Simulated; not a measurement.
# Bi2As2O8, a composed functional: a self-consistent calculation at fixed positions

Program: an electronic-structure code (development build), plane waves with its own PAW datasets. The cell is a slab in vacuum. It was generated, and needn't be a real material.

## Input

Lengths are in Å, energies in eV and positions fractional. Keys for the starting density, mixing and convergence are left out.

```yaml
crystal:
  lattice:
    - [5.137253, 0.0, 0.0]
    - [0.021404, 5.112441, 0.0]
    - [0.0, 0.0, 21.98077875]
  atoms:
    - { symbol: Bi, position: [0.88318, 0.900312, 0.57072936] }
    - { symbol: Bi, position: [0.388271, 0.835122, 0.43218491] }
    - { symbol: As, position: [0.35219, 0.358368, 0.56478751] }
    - { symbol: As, position: [0.836953, 0.349374, 0.43415322] }
    - { symbol: O, position: [0.529313, 0.581282, 0.52368221] }
    - { symbol: O, position: [0.100668, 0.226201, 0.3867015] }
    - { symbol: O, position: [0.205436, 0.145368, 0.52688522] }
    - { symbol: O, position: [0.66162, 0.550453, 0.39720025] }
    - { symbol: O, position: [0.723253, 0.172144, 0.48095611] }
    - { symbol: O, position: [0.167794, 0.512114, 0.60671874] }
    - { symbol: O, position: [0.988939, 0.600773, 0.47900543] }
    - { symbol: O, position: [0.587204, 0.217123, 0.61329851] }
kpoints:
  mp_grid: { grid: [4, 4, 1], shift: [0.5, 0.5, 0.0] }
magnetization:
  spin_polarized: false
scf:
  occupations: { method: cold, width: 0.0357 }
  lower_state_search: "off"
hamiltonian:
  pseudopotentials: { kind: paw }
  xc: { exchange: r2scan, correlation: pbe }
efield:
  axis: 3
  dipole_correction: true
basis:
  ecutwfc: 500
```

## Result

- Free energy: -39085.7917 eV per cell, -3257.1493 eV per atom (its zero depends on the PAW datasets)
- Energy extrapolated to zero smearing: -39085.7917 eV per cell
- Valence electrons: 108
- k-points at the start of the run: 8
- Spin: not polarised

Electrons near each atom are the smooth valence density's integral over a sphere (radii in Å: Bi 1.40, As 1.40, O 0.95). The spheres may overlap, only waves up to 11 Å⁻¹ are summed, and the values aren't ionic charges.

| Atom | Electrons |
|---|---|
| Bi 1 | 12.33 |
| Bi 2 | 12.38 |
| As 3 | 17.68 |
| As 4 | 17.42 |
| O 5 | 5.78 |
| O 6 | 5.62 |
| O 7 | 5.98 |
| O 8 | 5.96 |
| O 9 | 6.09 |
| O 10 | 5.98 |
| O 11 | 5.71 |
| O 12 | 5.70 |

Long-wave Fourier components of the smooth valence density, as its integral over the cell times exp(-iG·r), in electrons:

| h k l | d, Å | Re | Im |
|---|---|---|---|
| 0 0 1 | 21.981 | -96.1 | 0.68 |
| 0 0 2 | 10.990 | 64.9 | -1.05 |
| 0 0 3 | 7.327 | -26.0 | 1.00 |
| 0 0 4 | 5.495 | -7.43 | -0.65 |
| 1 0 0 | 5.137 | -0.89 | 1.87 |
| 0 1 0 | 5.112 | -12.6 | -15.6 |
| 1 0 1 | 5.002 | 6.02 | -4.23 |
| 1 0 -1 | 5.002 | -4.39 | 0.38 |
| 0 1 1 | 4.979 | 12.7 | 14.5 |
| 0 1 -1 | 4.979 | 9.02 | 11.7 |
| 1 0 2 | 4.654 | -10.2 | 5.48 |
| 1 0 -2 | 4.654 | 9.01 | -1.47 |
| 0 1 2 | 4.636 | -9.55 | -9.31 |
| 0 1 -2 | 4.636 | -3.17 | -4.43 |

This state isn't known to be the ground state.
